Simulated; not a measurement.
# Rb3Cl6Sc, PBE: a self-consistent calculation at fixed positions

Program: an electronic-structure code (development build), plane waves with its own PAW datasets. The cell is strained, with displaced atoms. It was generated, and needn't be a real material.

## Input

Lengths are in Å, energies in eV and positions fractional. Keys for the starting density, mixing and convergence are left out.

```yaml
crystal:
  lattice:
    - [-0.109835, 5.24038, 5.322102]
    - [5.46466, -0.149208, 5.361475]
    - [5.297865, 5.112959, 0.017586]
  atoms:
    - { symbol: Rb, position: [0.209413, 0.288379, 0.218622] }
    - { symbol: Rb, position: [0.675442, 0.737708, 0.743914] }
    - { symbol: Rb, position: [0.533162, 0.480414, 0.46976] }
    - { symbol: Cl, position: [0.228942, 0.761392, 0.735202] }
    - { symbol: Cl, position: [0.769266, 0.252799, 0.775062] }
    - { symbol: Cl, position: [0.795649, 0.218099, 0.24501] }
    - { symbol: Cl, position: [0.167262, 0.759257, 0.302183] }
    - { symbol: Cl, position: [0.76112, 0.808182, 0.217969] }
    - { symbol: Cl, position: [0.20628, 0.232712, 0.791898] }
    - { symbol: Sc, position: [0.034095, 0.006861, 0.99414] }
kpoints:
  mp_grid: { grid: [3, 3, 3], shift: [0.0, 0.5, 0.0] }
magnetization:
  spin_polarized: false
scf:
  occupations: { method: fermi_dirac }
  lower_state_search: "off"
hamiltonian:
  pseudopotentials: { kind: paw }
  xc: pbe
basis:
  ecutwfc: 420
```

## Result

- Free energy: -18433.5878 eV per cell, -1843.3588 eV per atom (its zero depends on the PAW datasets)
- Energy extrapolated to zero smearing: -18433.5878 eV per cell
- Valence electrons: 80
- k-points at the start of the run: 14
- Spin: not polarised

Electrons near each atom are the smooth valence density's integral over a sphere (radii in Å: Rb 1.40, Cl 1.28, Sc 1.40). The spheres may overlap, only waves up to 11 Å⁻¹ are summed, and the values aren't ionic charges.

| Atom | Electrons |
|---|---|
| Rb 1 | 7.43 |
| Rb 2 | 7.44 |
| Rb 3 | 7.58 |
| Cl 4 | 6.22 |
| Cl 5 | 6.26 |
| Cl 6 | 6.29 |
| Cl 7 | 6.27 |
| Cl 8 | 6.25 |
| Cl 9 | 6.36 |
| Sc 10 | 9.82 |

Long-wave Fourier components of the smooth valence density, as its integral over the cell times exp(-iG·r), in electrons:

| h k l | d, Å | Re | Im |
|---|---|---|---|
| 0 1 0 | 6.300 | 4.52 | -1.27 |
| 1 0 0 | 6.239 | 8.89 | -0.07 |
| 1 1 1 | 6.069 | 7.63 | -1.93 |
| 0 0 1 | 6.044 | 4.60 | -0.80 |
| 0 1 1 | 5.430 | 12.9 | -4.99 |
| 1 1 0 | 5.333 | 14.7 | -4.46 |
| 1 0 1 | 5.246 | 14.9 | -6.64 |
| 1 -1 0 | 3.874 | 13.9 | 2.95 |
| 1 2 1 | 3.825 | 13.3 | 1.84 |
| 1 0 -1 | 3.785 | 12.5 | 2.40 |
| 0 1 -1 | 3.747 | 14.6 | -4.03 |
| 2 1 1 | 3.733 | 11.5 | 1.72 |
| 1 1 2 | 3.679 | 12.6 | 6.35 |
| 0 2 1 | 3.318 | 5.60 | -3.69 |

This state isn't known to be the ground state.
